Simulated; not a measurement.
# K4Ni2O4, r2SCAN: a self-consistent calculation at fixed positions

Program: an electronic-structure code (development build), plane waves with its own PAW datasets. The cell is disordered. It was generated, and needn't be a real material.

## Input

Lengths are in Å, energies in eV and positions fractional. Keys for the starting density, mixing and convergence are left out.

```yaml
crystal:
  lattice:
    - [5.950466, -0.601193, 1.822442]
    - [-0.881524, 5.805195, 0.376136]
    - [-0.657679, -0.621397, 6.233795]
  atoms:
    - { symbol: K, position: [0.879961, 0.703234, 0.485206] }
    - { symbol: K, position: [0.613552, 0.403674, 0.069681] }
    - { symbol: K, position: [0.184899, 0.761571, 0.900986] }
    - { symbol: K, position: [0.04884, 0.230905, 0.208267] }
    - { symbol: Ni, position: [0.401276, 0.989704, 0.461568] }
    - { symbol: Ni, position: [0.297731, 0.376162, 0.56882] }
    - { symbol: O, position: [0.726171, 0.090551, 0.55415] }
    - { symbol: O, position: [0.948806, 0.385774, 0.743101] }
    - { symbol: O, position: [0.400708, 0.729119, 0.217132] }
    - { symbol: O, position: [0.597781, 0.323709, 0.660774] }
kpoints:
  mp_grid: { grid: [3, 3, 3], shift: [0.0, 0.0, 0.5] }
magnetization:
  spin_polarized: false
scf:
  occupations: { method: fermi_dirac, width: 0.0131 }
  lower_state_search: "off"
hamiltonian:
  pseudopotentials: { kind: paw }
  xc: r2scan
basis:
  ecutwfc: 500
```

## Result

- Free energy: -20125.7252 eV per cell, -2012.5725 eV per atom (its zero depends on the PAW datasets)
- Energy extrapolated to zero smearing: -20125.7221 eV per cell
- Valence electrons: 96
- k-points at the start of the run: 14
- Spin: not polarised

Electrons near each atom are the smooth valence density's integral over a sphere (radii in Å: K 1.40, Ni 1.38, O 0.95). The spheres may overlap, only waves up to 11 Å⁻¹ are summed, and the values aren't ionic charges.

| Atom | Electrons |
|---|---|
| K 1 | 7.87 |
| K 2 | 7.87 |
| K 3 | 7.88 |
| K 4 | 7.83 |
| Ni 5 | 17.19 |
| Ni 6 | 17.16 |
| O 7 | 5.38 |
| O 8 | 5.44 |
| O 9 | 5.46 |
| O 10 | 5.38 |

Long-wave Fourier components of the smooth valence density, as its integral over the cell times exp(-iG·r), in electrons:

| h k l | d, Å | Re | Im |
|---|---|---|---|
| 0 0 1 | 6.172 | -31.6 | 3.22 |
| 1 0 0 | 5.978 | -13.4 | -17.4 |
| 0 1 0 | 5.739 | -4.88 | -13.8 |
| 1 0 1 | 4.799 | 11.6 | 13.3 |
| 1 -1 0 | 4.686 | -10.2 | -4.52 |
| 0 1 1 | 4.259 | -2.67 | -0.84 |
| 0 1 -1 | 4.149 | -17.8 | 19.5 |
| 1 -1 1 | 4.001 | 2.97 | -1.63 |
| 1 0 -1 | 3.921 | 13.8 | 5.08 |
| 1 1 0 | 3.749 | -5.75 | 0.89 |
| 1 -1 -1 | 3.511 | -5.83 | 2.22 |
| 1 1 1 | 3.428 | 11.1 | -11.5 |
| 0 0 2 | 3.086 | 19.4 | -13.7 |
| 1 1 -1 | 3.019 | 40.8 | -11.3 |

This state isn't known to be the ground state.
